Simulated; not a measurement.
# Zn13Co, a composed functional: a self-consistent calculation at fixed positions

Program: an electronic-structure code (development build), plane waves with its own PAW datasets. The cell is a known structure type with other elements put in, at an estimated volume. It was generated, and needn't be a real material.

## Input

Lengths are in Å, energies in eV and positions fractional. Keys for the starting density, mixing and convergence are left out.

```yaml
crystal:
  lattice:
    - [3.634194, 3.801306, 4.036068]
    - [3.634194, -3.801306, 4.036068]
    - [3.06687, 0.0, -4.036068]
  atoms:
    - { symbol: Zn, position: [0.0, 0.0, 0.0] }
    - { symbol: Co, position: [0.0, 0.0, 0.5] }
    - { symbol: Zn, position: [0.61406, 0.61406, 0.93392] }
    - { symbol: Zn, position: [0.38594, 0.38594, 0.06608] }
    - { symbol: Zn, position: [0.22002, 0.22002, 0.37074] }
    - { symbol: Zn, position: [0.77998, 0.77998, 0.62926] }
    - { symbol: Zn, position: [0.37112, 0.78158, 0.3187] }
    - { symbol: Zn, position: [0.21842, 0.62888, 0.6813] }
    - { symbol: Zn, position: [0.62888, 0.21842, 0.6813] }
    - { symbol: Zn, position: [0.78158, 0.37112, 0.3187] }
    - { symbol: Zn, position: [0.3544, 0.9965, 0.8023] }
    - { symbol: Zn, position: [0.0035, 0.6456, 0.1977] }
    - { symbol: Zn, position: [0.6456, 0.0035, 0.1977] }
    - { symbol: Zn, position: [0.9965, 0.3544, 0.8023] }
kpoints:
  mp_grid: { grid: [3, 3, 4], shift: [0.5, 0.5, 0.5] }
magnetization:
  spin_polarized: false
scf:
  occupations: { method: fermi_dirac }
  lower_state_search: "off"
hamiltonian:
  pseudopotentials: { kind: paw }
  xc: { exchange: { slater: 0.3, pbe: 0.7 }, correlation: lyp }
basis:
  ecutwfc: 420
```

## Result

- Free energy: -47836.1497 eV per cell, -3416.8678 eV per atom (its zero depends on the PAW datasets)
- Energy extrapolated to zero smearing: -47836.1006 eV per cell
- Valence electrons: 173
- k-points at the start of the run: 12
- Spin: not polarised

Electrons near each atom are the smooth valence density's integral over a sphere (radii in Å: Zn 1.40, Co 1.39). The spheres may overlap, only waves up to 11 Å⁻¹ are summed, and the values aren't ionic charges.

| Atom | Electrons |
|---|---|
| Zn 1 | 11.43 |
| Co 2 | 16.86 |
| Zn 3 | 11.44 |
| Zn 4 | 11.44 |
| Zn 5 | 11.34 |
| Zn 6 | 11.34 |
| Zn 7 | 11.34 |
| Zn 8 | 11.34 |
| Zn 9 | 11.34 |
| Zn 10 | 11.34 |
| Zn 11 | 11.40 |
| Zn 12 | 11.40 |
| Zn 13 | 11.40 |
| Zn 14 | 11.40 |

Long-wave Fourier components of the smooth valence density, as its integral over the cell times exp(-iG·r), in electrons:

| h k l | d, Å | Re | Im |
|---|---|---|---|
| 0 1 0 | 6.192 | 12.1 | 0.00 |
| 1 0 0 | 6.192 | 12.1 | 0.00 |
| 1 1 0 | 5.335 | 8.43 | 0.00 |
| 0 0 1 | 4.980 | -4.07 | 0.00 |
| 0 1 -1 | 4.104 | -13.8 | 0.00 |
| 1 0 -1 | 4.104 | -13.8 | 0.00 |
| 1 1 -1 | 4.036 | -9.85 | 0.00 |
| 1 -1 0 | 3.801 | 5.64 | 0.00 |
| 0 1 1 | 3.690 | -14.0 | 0.00 |
| 1 0 1 | 3.690 | -14.0 | 0.00 |
| 1 1 1 | 3.342 | -3.12 | 0.00 |
| 1 2 0 | 3.222 | 5.92 | 0.00 |
| 2 1 0 | 3.222 | 5.92 | 0.00 |
| 0 2 0 | 3.096 | 3.96 | 0.00 |

This state isn't known to be the ground state.
